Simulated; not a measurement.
# Pr2Pt4, r2SCAN: a self-consistent calculation at fixed positions

Program: an electronic-structure code (development build), plane waves with its own PAW datasets. The cell is a slab in vacuum. It was generated, and needn't be a real material.

## Input

Lengths are in Å, energies in eV and positions fractional. Keys for the starting density, mixing and convergence are left out.

```yaml
crystal:
  lattice:
    - [5.340793, 0.0, 0.0]
    - [0.056038, 7.582229, 0.0]
    - [0.0, 0.0, 18.71673083]
  atoms:
    - { symbol: Pr, position: [0.377316, 0.34133, 0.53521939] }
    - { symbol: Pr, position: [0.891651, 0.623075, 0.53789125] }
    - { symbol: Pt, position: [0.639118, 0.008608, 0.54020686] }
    - { symbol: Pt, position: [0.416156, 0.728739, 0.45736516] }
    - { symbol: Pt, position: [0.900134, 0.246741, 0.45413914] }
    - { symbol: Pt, position: [0.126763, 0.01909, 0.54586086] }
kpoints:
  mp_grid: { grid: [4, 3, 1], shift: [0.0, 0.0, 0.0] }
magnetization:
  spin_polarized: false
scf:
  occupations: { method: fermi_dirac }
  lower_state_search: standard
hamiltonian:
  pseudopotentials: { kind: paw }
  xc: r2scan
efield:
  axis: 3
  dipole_correction: true
basis:
  ecutwfc: 500
```

## Result

- Free energy: -64038.3702 eV per cell, -10673.0617 eV per atom (its zero depends on the PAW datasets)
- Energy extrapolated to zero smearing: -64037.9971 eV per cell
- Valence electrons: 98
- k-points at the start of the run: 7
- Spin: not polarised

Electrons near each atom are the smooth valence density's integral over a sphere (radii in Å: Pr 1.40, Pt 1.40). The spheres may overlap, only waves up to 11 Å⁻¹ are summed, and the values aren't ionic charges.

| Atom | Electrons |
|---|---|
| Pr 1 | 10.44 |
| Pr 2 | 10.35 |
| Pt 3 | 16.90 |
| Pt 4 | 16.73 |
| Pt 5 | 16.80 |
| Pt 6 | 16.92 |

Long-wave Fourier components of the smooth valence density, as its integral over the cell times exp(-iG·r), in electrons:

| h k l | d, Å | Re | Im |
|---|---|---|---|
| 0 0 1 | 18.717 | -93.0 | 5.40 |
| 0 0 2 | 9.358 | 79.2 | -9.80 |
| 0 1 0 | 7.582 | 17.5 | -4.61 |
| 0 1 1 | 7.027 | -15.9 | 10.7 |
| 0 1 -1 | 7.027 | -17.2 | -2.09 |
| 0 0 3 | 6.239 | -59.4 | 12.6 |
| 0 1 2 | 5.891 | 12.6 | -15.3 |
| 0 1 -2 | 5.891 | 15.1 | 8.28 |
| 1 0 0 | 5.341 | 0.51 | 1.35 |
| 1 0 1 | 5.136 | 0.45 | -0.54 |
| 1 0 -1 | 5.136 | -1.05 | -2.12 |
| 0 1 3 | 4.818 | -8.19 | 17.8 |
| 0 1 -3 | 4.818 | -11.7 | -13.0 |
| 0 0 4 | 4.679 | 37.5 | -13.7 |

This state isn't known to be the ground state.
